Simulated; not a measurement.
# Ta2O4PEr, a composed functional: a self-consistent calculation at fixed positions

Program: an electronic-structure code (development build), plane waves with its own PAW datasets. The cell is a known structure type with other elements put in, at an estimated volume. It was generated, and needn't be a real material.

## Input

Lengths are in Å, energies in eV and positions fractional. Keys for the starting density, mixing and convergence are left out.

```yaml
crystal:
  lattice:
    - [3.488363, 0.0, 0.0]
    - [0.0, 3.488363, 0.0]
    - [0.0, 0.0, 8.262246]
  atoms:
    - { symbol: Ta, position: [0.5, 0.5, 0.7285] }
    - { symbol: Ta, position: [0.5, 0.5, 0.2715] }
    - { symbol: O, position: [0.5, 0.0, 0.85] }
    - { symbol: O, position: [0.0, 0.5, 0.85] }
    - { symbol: O, position: [0.5, 0.0, 0.15] }
    - { symbol: O, position: [0.0, 0.5, 0.15] }
    - { symbol: P, position: [0.0, 0.0, 0.5] }
    - { symbol: Er, position: [0.0, 0.0, 0.0] }
kpoints:
  mp_grid: { grid: [5, 5, 2], shift: [0.0, 0.0, 0.5] }
magnetization:
  spin_polarized: false
scf:
  occupations: { method: fermi_dirac }
  lower_state_search: standard
hamiltonian:
  pseudopotentials: { kind: paw }
  xc: { exchange: r2scan, correlation: pbe }
basis:
  ecutwfc: 500
```

## Result

- Free energy: -35020.0615 eV per cell, -4377.5077 eV per atom (its zero depends on the PAW datasets)
- Energy extrapolated to zero smearing: -35019.9385 eV per cell
- Valence electrons: 77
- k-points at the start of the run: 6
- Spin: not polarised

Electrons near each atom are the smooth valence density's integral over a sphere (radii in Å: Ta 1.40, O 0.95, P 1.39, Er 1.40). The spheres may overlap, only waves up to 11 Å⁻¹ are summed, and the values aren't ionic charges.

| Atom | Electrons |
|---|---|
| Ta 1 | 11.40 |
| Ta 2 | 11.40 |
| O 3 | 5.97 |
| O 4 | 5.97 |
| O 5 | 5.97 |
| O 6 | 5.97 |
| P 7 | 4.35 |
| Er 8 | 20.86 |

Long-wave Fourier components of the smooth valence density, as its integral over the cell times exp(-iG·r), in electrons:

| h k l | d, Å | Re | Im |
|---|---|---|---|
| 0 0 1 | 8.262 | 26.5 | 0.00 |
| 0 0 2 | 4.131 | -2.67 | 0.00 |
| 0 1 0 | 3.488 | 3.33 | 0.00 |
| 1 0 0 | 3.488 | 3.33 | 0.00 |
| 0 1 1 | 3.214 | 15.1 | 0.00 |
| 0 1 -1 | 3.214 | 15.1 | 0.00 |
| 1 0 1 | 3.214 | 15.1 | 0.00 |
| 1 0 -1 | 3.214 | 15.1 | 0.00 |
| 0 0 3 | 2.754 | 0.42 | 0.00 |
| 0 1 2 | 2.665 | 25.4 | 0.00 |
| 0 1 -2 | 2.665 | 25.4 | 0.00 |
| 1 0 2 | 2.665 | 25.4 | 0.00 |
| 1 0 -2 | 2.665 | 25.4 | 0.00 |
| 1 1 0 | 2.467 | 8.01 | 0.00 |

This state isn't known to be the ground state.
